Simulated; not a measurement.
# ZnLiP, r2SCAN: a self-consistent calculation at fixed positions

Program: an electronic-structure code (development build), plane waves with its own PAW datasets. The cell is a crystal's, with a point defect. It was generated, and needn't be a real material.

## Input

Lengths are in Å, energies in eV and positions fractional. Keys for the starting density, mixing and convergence are left out.

```yaml
crystal:
  lattice:
    - [0.009945, 2.945239, 2.97276]
    - [2.942075, 0.005775, 2.976931]
    - [2.944549, 2.951885, 0.0033]
  atoms:
    - { symbol: Zn, position: [0.710881, 0.764538, 0.772505] }
    - { symbol: Li, position: [0.224387, 0.276085, 0.274091] }
    - { symbol: P, position: [0.995793, 0.978606, 0.001932] }
kpoints:
  mp_grid: { grid: [5, 5, 5], shift: [0.5, 0.5, 0.0] }
magnetization:
  spin_polarized: false
scf:
  occupations: { method: fermi_dirac }
  lower_state_search: "off"
hamiltonian:
  pseudopotentials: { kind: paw }
  xc: r2scan
basis:
  ecutwfc: 500
```

## Result

- Free energy: -4291.7694 eV per cell, -1430.5898 eV per atom (its zero depends on the PAW datasets)
- Energy extrapolated to zero smearing: -4291.7694 eV per cell
- Valence electrons: 20
- k-points at the start of the run: 63
- Spin: not polarised

Electrons near each atom are the smooth valence density's integral over a sphere (radii in Å: Zn 1.40, Li 1.40, P 1.39). The spheres may overlap, only waves up to 11 Å⁻¹ are summed, and the values aren't ionic charges.

| Atom | Electrons |
|---|---|
| Zn 1 | 11.22 |
| Li 2 | 2.86 |
| P 3 | 4.59 |

Long-wave Fourier components of the smooth valence density, as its integral over the cell times exp(-iG·r), in electrons:

| h k l | d, Å | Re | Im |
|---|---|---|---|
| 1 1 1 | 3.416 | 2.76 | -6.68 |
| 0 0 1 | 3.411 | 3.30 | 6.92 |
| 0 1 0 | 3.407 | 2.79 | 7.33 |
| 1 0 0 | 3.401 | 0.48 | 6.81 |
| 1 1 0 | 2.973 | -8.35 | -0.99 |
| 1 0 1 | 2.946 | -8.37 | -0.87 |
| 0 1 1 | 2.938 | -8.11 | 2.73 |
| 0 1 -1 | 2.093 | 8.52 | 0.37 |
| 1 2 1 | 2.093 | 8.44 | -0.90 |
| 2 1 1 | 2.092 | 8.33 | 1.78 |
| 1 0 -1 | 2.087 | 7.96 | 3.00 |
| 1 1 2 | 2.085 | 8.40 | -1.27 |
| 1 -1 0 | 2.076 | 8.01 | 2.65 |
| 2 2 1 | 1.791 | -1.21 | 4.34 |

This state isn't known to be the ground state.
